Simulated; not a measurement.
# PdSb2, BLYP: a self-consistent calculation at fixed positions

Program: an electronic-structure code (development build), plane waves with its own PAW datasets. The cell is a known structure type with other elements put in, at an estimated volume. It was generated, and needn't be a real material.

## Input

Lengths are in Å, energies in eV and positions fractional. Keys for the starting density, mixing and convergence are left out.

```yaml
crystal:
  lattice:
    - [3.39755715, 2.08276961, 0.0]
    - [3.39755715, -2.08276961, 0.0]
    - [-0.00334603, 0.0, -4.79126888]
  atoms:
    - { symbol: Pd, position: [0.0, 0.0, 0.0] }
    - { symbol: Sb, position: [0.6879, 0.6879, 0.7111] }
    - { symbol: Sb, position: [0.3121, 0.3121, 0.2889] }
kpoints:
  mp_grid: { grid: [5, 5, 4], shift: [0.5, 0.5, 0.0] }
magnetization:
  spin_polarized: false
scf:
  occupations: { method: gaussian, width: 0.1886 }
  lower_state_search: "off"
hamiltonian:
  pseudopotentials: { kind: paw }
  xc: blyp
basis:
  ecutwfc: 420
```

## Result

- Free energy: -19989.9884 eV per cell, -6663.3295 eV per atom (its zero depends on the PAW datasets)
- Energy extrapolated to zero smearing: -19989.9729 eV per cell
- Valence electrons: 48
- k-points at the start of the run: 33
- Spin: not polarised

Electrons near each atom are the smooth valence density's integral over a sphere (radii in Å: Pd 1.40, Sb 1.40). The spheres may overlap, only waves up to 11 Å⁻¹ are summed, and the values aren't ionic charges.

| Atom | Electrons |
|---|---|
| Pd 1 | 17.53 |
| Sb 2 | 13.17 |
| Sb 3 | 13.17 |

Long-wave Fourier components of the smooth valence density, as the integral over the cell of the density times exp(-iG·r), in electrons:

| h k l | d, Å | Re | Im |
|---|---|---|---|
| 0 0 1 | 4.791 | 9.30 | 0.00 |
| 0 1 0 | 3.551 | 5.47 | 0.00 |
| 1 0 0 | 3.551 | 5.47 | 0.00 |
| 1 1 0 | 3.398 | -1.08 | 0.00 |
| 0 1 -1 | 2.854 | 28.0 | 0.00 |
| 1 0 -1 | 2.854 | 28.0 | 0.00 |
| 0 1 1 | 2.853 | -2.48 | 0.00 |
| 1 0 1 | 2.853 | -2.48 | 0.00 |
| 1 1 -1 | 2.772 | 2.47 | 0.00 |
| 1 1 1 | 2.771 | 25.0 | 0.00 |
| 0 0 2 | 2.396 | -3.29 | 0.00 |
| 1 -1 0 | 2.083 | 20.1 | 0.00 |
| 1 2 0 | 1.990 | 18.0 | 0.00 |
| 2 1 0 | 1.990 | 18.0 | 0.00 |

This state isn't known to be the ground state.
